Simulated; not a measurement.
# K4As4Sn4, PBE: a self-consistent calculation at fixed positions

Program: an electronic-structure code (development build), plane waves with its own PAW datasets. The cell is strained, with displaced atoms. It was generated, and needn't be a real material.

## Input

Lengths are in Å, energies in eV and positions fractional. Keys for the starting density, mixing and convergence are left out.

```yaml
crystal:
  lattice:
    - [6.501889, 3.537814, 0.060723]
    - [-2.131972, 3.47663, 0.069243]
    - [-0.013336, 0.242598, 12.643069]
  atoms:
    - { symbol: K, position: [0.172433, 0.506291, 0.999232] }
    - { symbol: K, position: [0.658091, 0.023591, 0.004155] }
    - { symbol: K, position: [0.340868, 0.056399, 0.492185] }
    - { symbol: K, position: [0.811306, 0.507028, 0.491982] }
    - { symbol: As, position: [0.165242, 0.531775, 0.677695] }
    - { symbol: As, position: [0.695301, 0.036507, 0.675507] }
    - { symbol: As, position: [0.317296, 0.014606, 0.158985] }
    - { symbol: As, position: [0.840492, 0.510877, 0.162987] }
    - { symbol: Sn, position: [0.987361, 0.980464, 0.254608] }
    - { symbol: Sn, position: [0.481007, 0.486815, 0.270261] }
    - { symbol: Sn, position: [0.003151, 0.967273, 0.766334] }
    - { symbol: Sn, position: [0.479496, 0.486652, 0.780266] }
kpoints:
  mp_grid: { grid: [3, 5, 2], shift: [0.0, 0.0, 0.5] }
magnetization:
  spin_polarized: false
scf:
  occupations: { method: fermi_dirac }
  lower_state_search: "off"
hamiltonian:
  pseudopotentials: { kind: paw }
  xc: pbe
basis:
  ecutwfc: 420
```

## Result

- Free energy: -49675.9920 eV per cell, -4139.6660 eV per atom (its zero depends on the PAW datasets)
- Energy extrapolated to zero smearing: -49675.9760 eV per cell
- Valence electrons: 152
- k-points at the start of the run: 15
- Spin: not polarised

Electrons near each atom are the smooth valence density's integral over a sphere (radii in Å: K 1.40, As 1.40, Sn 1.40). The spheres may overlap, only waves up to 11 Å⁻¹ are summed, and the values aren't ionic charges.

| Atom | Electrons |
|---|---|
| K 1 | 7.88 |
| K 2 | 7.87 |
| K 3 | 7.85 |
| K 4 | 7.86 |
| As 5 | 14.16 |
| As 6 | 14.03 |
| As 7 | 14.08 |
| As 8 | 14.14 |
| Sn 9 | 12.32 |
| Sn 10 | 12.17 |
| Sn 11 | 12.34 |
| Sn 12 | 12.15 |

Long-wave Fourier components of the smooth valence density, as the integral over the cell of the density times exp(-iG·r), in electrons:

| h k l | d, Å | Re | Im |
|---|---|---|---|
| 0 0 1 | 12.636 | 4.37 | 0.19 |
| 1 0 0 | 7.391 | 2.47 | -1.87 |
| 1 0 1 | 6.431 | 0.61 | -1.73 |
| 1 0 -1 | 6.330 | 0.64 | -3.38 |
| 0 0 2 | 6.318 | -44.9 | -34.1 |
| 1 0 2 | 4.846 | -3.95 | -4.99 |
| 1 0 -2 | 4.760 | -6.16 | 8.27 |
| 0 0 3 | 4.212 | -4.00 | -7.96 |
| 0 1 0 | 4.071 | -0.74 | -1.57 |
| 0 1 1 | 3.915 | -0.30 | 1.11 |
| 0 1 -1 | 3.836 | 1.38 | 1.50 |
| 2 0 0 | 3.696 | -1.60 | 6.65 |
| 1 0 3 | 3.688 | -0.98 | 0.96 |
| 1 -1 0 | 3.647 | 4.77 | -6.26 |

This state isn't known to be the ground state.
